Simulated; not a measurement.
# Ag4Sc4O8Al, PBE: a self-consistent calculation at fixed positions

Program: an electronic-structure code (development build), plane waves with its own PAW datasets. The cell is a crystal's, with a point defect. It was generated, and needn't be a real material.

## Input

Lengths are in Å, energies in eV and positions fractional. Keys for the starting density, mixing and convergence are left out.

```yaml
crystal:
  lattice:
    - [4.958104, 2.860754, -0.00352]
    - [-1.654109, 2.863192, -0.001283]
    - [1.647711, 2.853824, 12.6636]
  atoms:
    - { symbol: Ag, position: [0.064636, 0.369986, 0.258577] }
    - { symbol: Ag, position: [0.546922, 0.842526, 0.252881] }
    - { symbol: Ag, position: [0.457911, 0.0863, 0.74631] }
    - { symbol: Ag, position: [0.958408, 0.633417, 0.748935] }
    - { symbol: Sc, position: [0.001387, 0.961589, 0.992094] }
    - { symbol: Sc, position: [0.506164, 0.499827, 0.990433] }
    - { symbol: Sc, position: [0.245333, 0.279167, 0.50049] }
    - { symbol: Sc, position: [0.754056, 0.740931, 0.509042] }
    - { symbol: O, position: [0.125364, 0.470063, 0.070116] }
    - { symbol: O, position: [0.631128, 0.936432, 0.080268] }
    - { symbol: O, position: [0.054039, 0.708356, 0.585641] }
    - { symbol: O, position: [0.527941, 0.194707, 0.57854] }
    - { symbol: O, position: [0.429928, 0.7515, 0.420351] }
    - { symbol: O, position: [0.947752, 0.296115, 0.412884] }
    - { symbol: O, position: [0.385958, 0.04251, 0.913231] }
    - { symbol: O, position: [0.875366, 0.539318, 0.919346] }
    - { symbol: Al, position: [0.302344, 0.887227, 0.137823] }
kpoints:
  mp_grid: { grid: [3, 6, 2], shift: [0.0, 0.5, 0.5] }
magnetization:
  spin_polarized: false
scf:
  occupations: { method: fermi_dirac, width: 0.0157 }
  lower_state_search: "off"
hamiltonian:
  pseudopotentials: { kind: paw }
  xc: pbe
basis:
  ecutwfc: 420
```

## Result

- Free energy: -43994.6003 eV per cell, -2587.9177 eV per atom (its zero depends on the PAW datasets)
- Energy extrapolated to zero smearing: -43994.5969 eV per cell
- Valence electrons: 171
- k-points at the start of the run: 18
- Spin: not polarised

Electrons near each atom are the smooth valence density's integral over a sphere (radii in Å: Ag 1.40, Sc 1.40, O 0.95, Al 1.40). The spheres may overlap, only waves up to 11 Å⁻¹ are summed, and the values aren't ionic charges.

| Atom | Electrons |
|---|---|
| Ag 1 | 18.31 |
| Ag 2 | 18.16 |
| Ag 3 | 18.03 |
| Ag 4 | 18.03 |
| Sc 5 | 10.05 |
| Sc 6 | 10.07 |
| Sc 7 | 10.06 |
| Sc 8 | 9.69 |
| O 9 | 5.73 |
| O 10 | 5.75 |
| O 11 | 5.70 |
| O 12 | 5.69 |
| O 13 | 5.69 |
| O 14 | 5.70 |
| O 15 | 5.68 |
| O 16 | 5.72 |
| Al 17 | 3.06 |

Long-wave Fourier components of the smooth valence density, as its integral over the cell times exp(-iG·r), in electrons:

| h k l | d, Å | Re | Im |
|---|---|---|---|
| 0 0 1 | 12.666 | 0.02 | 0.17 |
| 0 0 2 | 6.333 | -7.79 | 1.18 |
| 1 0 0 | 5.585 | -0.88 | -4.45 |
| 1 0 1 | 5.582 | -3.80 | 1.84 |
| 1 0 -1 | 4.741 | 2.03 | 0.67 |
| 1 0 2 | 4.735 | 0.69 | 3.46 |
| 0 0 3 | 4.222 | 4.65 | 3.52 |
| 1 0 -2 | 3.796 | 0.88 | -0.44 |
| 1 0 3 | 3.792 | 3.13 | -1.24 |
| 0 1 0 | 3.279 | -1.91 | 7.83 |
| 0 1 1 | 3.279 | 0.71 | 7.37 |
| 0 0 4 | 3.167 | 61.1 | -1.23 |
| 0 1 -1 | 3.080 | 3.34 | -1.97 |
| 0 1 2 | 3.078 | -1.16 | -5.18 |

This state isn't known to be the ground state.
